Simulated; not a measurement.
# Se4Na4K4, r2SCAN: a self-consistent calculation at fixed positions

Program: an electronic-structure code (development build), plane waves with its own PAW datasets. The cell is strained, with displaced atoms. It was generated, and needn't be a real material.

## Input

Lengths are in Å, energies in eV and positions fractional. Keys for the starting density, mixing and convergence are left out.

```yaml
crystal:
  lattice:
    - [8.027852, -0.008111, 0.001137]
    - [-0.004846, 4.799193, -0.004038]
    - [0.00122, -0.007251, 8.629442]
  atoms:
    - { symbol: Se, position: [0.2179, 0.254707, 0.406952] }
    - { symbol: Se, position: [0.266436, 0.780221, 0.896683] }
    - { symbol: Se, position: [0.729458, 0.282645, 0.116954] }
    - { symbol: Se, position: [0.77278, 0.771669, 0.619673] }
    - { symbol: Na, position: [0.360394, 0.267326, 0.079936] }
    - { symbol: Na, position: [0.120792, 0.737781, 0.553962] }
    - { symbol: Na, position: [0.87445, 0.267528, 0.43317] }
    - { symbol: Na, position: [0.67063, 0.748386, 0.946421] }
    - { symbol: K, position: [0.465549, 0.228641, 0.694662] }
    - { symbol: K, position: [0.029604, 0.76164, 0.207825] }
    - { symbol: K, position: [0.971409, 0.2888, 0.800367] }
    - { symbol: K, position: [0.51462, 0.717346, 0.295645] }
kpoints:
  mp_grid: { grid: [3, 4, 2], shift: [0.5, 0.0, 0.0] }
magnetization:
  spin_polarized: false
scf:
  occupations: { method: gaussian, width: 0.1441 }
  lower_state_search: "off"
hamiltonian:
  pseudopotentials: { kind: paw }
  xc: r2scan
basis:
  ecutwfc: 500
```

## Result

- Free energy: -34052.0500 eV per cell, -2837.6708 eV per atom (its zero depends on the PAW datasets)
- Energy extrapolated to zero smearing: -34052.0500 eV per cell
- Valence electrons: 136
- k-points at the start of the run: 14
- Spin: not polarised

Electrons near each atom are the smooth valence density's integral over a sphere (radii in Å: Se 1.40, Na 1.40, K 1.40). The spheres may overlap, only waves up to 11 Å⁻¹ are summed, and the values aren't ionic charges.

| Atom | Electrons |
|---|---|
| Se 1 | 15.11 |
| Se 2 | 15.03 |
| Se 3 | 15.08 |
| Se 4 | 15.06 |
| Na 5 | 8.26 |
| Na 6 | 8.33 |
| Na 7 | 8.31 |
| Na 8 | 8.30 |
| K 9 | 7.86 |
| K 10 | 7.84 |
| K 11 | 7.84 |
| K 12 | 7.85 |

Long-wave Fourier components of the smooth valence density, as the integral over the cell of the density times exp(-iG·r), in electrons:

| h k l | d, Å | Re | Im |
|---|---|---|---|
| 0 0 1 | 8.629 | -1.09 | -1.13 |
| 1 0 0 | 8.028 | 4.29 | 0.17 |
| 1 0 1 | 5.878 | -17.5 | 3.31 |
| 1 0 -1 | 5.877 | -15.8 | 1.00 |
| 0 1 0 | 4.799 | -2.71 | 0.06 |
| 0 0 2 | 4.315 | 10.5 | -2.32 |
| 0 1 -1 | 4.197 | 19.4 | -2.78 |
| 0 1 1 | 4.191 | -21.0 | 8.01 |
| 1 -1 0 | 4.123 | 0.92 | -4.26 |
| 1 1 0 | 4.116 | -2.43 | -2.26 |
| 2 0 0 | 4.014 | -31.0 | 0.38 |
| 1 0 2 | 3.801 | 33.0 | 0.22 |
| 1 0 -2 | 3.800 | -27.9 | -8.15 |
| 1 -1 1 | 3.722 | -18.0 | -6.44 |

This state isn't known to be the ground state.
